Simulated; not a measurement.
# Au2Cs2Cl6, r2SCAN: a self-consistent calculation at fixed positions

Program: an electronic-structure code (development build), plane waves with its own PAW datasets. The cell matches entry 1510382 of the Crystallography Open Database, at 0.975 times its volume per atom.

## Input

Lengths are in Å, energies in eV and positions fractional. Keys for the starting density, mixing and convergence are left out.

```yaml
crystal:
  lattice:
    - [0.0, 6.877754, 0.0]
    - [6.877754, 0.0, 0.0]
    - [3.438877, 3.438877, -5.001566]
  atoms:
    - { symbol: Au, position: [0.5, 0.5, 0.0] }
    - { symbol: Au, position: [0.0, 0.0, 0.0] }
    - { symbol: Cs, position: [0.75, 0.25, 0.5] }
    - { symbol: Cs, position: [0.25, 0.75, 0.5] }
    - { symbol: Cl, position: [0.2351, 0.2351, 0.0] }
    - { symbol: Cl, position: [0.2351, 0.7649, 0.0] }
    - { symbol: Cl, position: [0.7649, 0.7649, 0.0] }
    - { symbol: Cl, position: [0.7649, 0.2351, 0.0] }
    - { symbol: Cl, position: [0.7282, 0.7282, 0.5436] }
    - { symbol: Cl, position: [0.2718, 0.2718, 0.4564] }
kpoints:
  mp_grid: { grid: [3, 3, 4], shift: [0.0, 0.0, 0.0] }
magnetization:
  spin_polarized: false
scf:
  occupations: { method: tetrahedron }
  lower_state_search: "off"
hamiltonian:
  pseudopotentials: { kind: paw }
  xc: r2scan
basis:
  ecutwfc: 500
```

## Result

- Free energy: -44211.1020 eV per cell, -4421.1102 eV per atom (its zero depends on the PAW datasets)
- Valence electrons: 98
- k-points at the start of the run: 14
- Spin: not polarised

Electrons near each atom are the smooth valence density's integral over a sphere (radii in Å: Au 1.40, Cs 1.40, Cl 1.28). The spheres may overlap, only waves up to 11 Å⁻¹ are summed, and the values aren't ionic charges.

| Atom | Electrons |
|---|---|
| Au 1 | 18.03 |
| Au 2 | 18.17 |
| Cs 3 | 6.71 |
| Cs 4 | 6.71 |
| Cl 5 | 6.35 |
| Cl 6 | 6.35 |
| Cl 7 | 6.35 |
| Cl 8 | 6.35 |
| Cl 9 | 6.36 |
| Cl 10 | 6.36 |

Long-wave Fourier components of the smooth valence density, as its integral over the cell times exp(-iG·r), in electrons:

| h k l | d, Å | Re | Im |
|---|---|---|---|
| 0 1 0 | 5.667 | 0.53 | 0.00 |
| 0 1 1 | 5.667 | 0.53 | 0.00 |
| 1 0 0 | 5.667 | 0.53 | 0.00 |
| 1 0 1 | 5.667 | 0.53 | 0.00 |
| 0 0 1 | 5.002 | 30.9 | 0.00 |
| 1 1 1 | 4.863 | 30.6 | 0.00 |
| 1 -1 0 | 4.863 | 30.6 | 0.00 |
| 1 1 0 | 3.487 | 25.8 | 0.00 |
| 1 -1 1 | 3.487 | 25.8 | 0.00 |
| 1 -1 -1 | 3.487 | 25.8 | 0.00 |
| 1 1 2 | 3.487 | 25.8 | 0.00 |
| 0 2 1 | 3.439 | 25.5 | 0.00 |
| 2 0 1 | 3.439 | 25.5 | 0.00 |
| 0 1 2 | 3.000 | 4.04 | 0.00 |

This state isn't known to be the ground state.
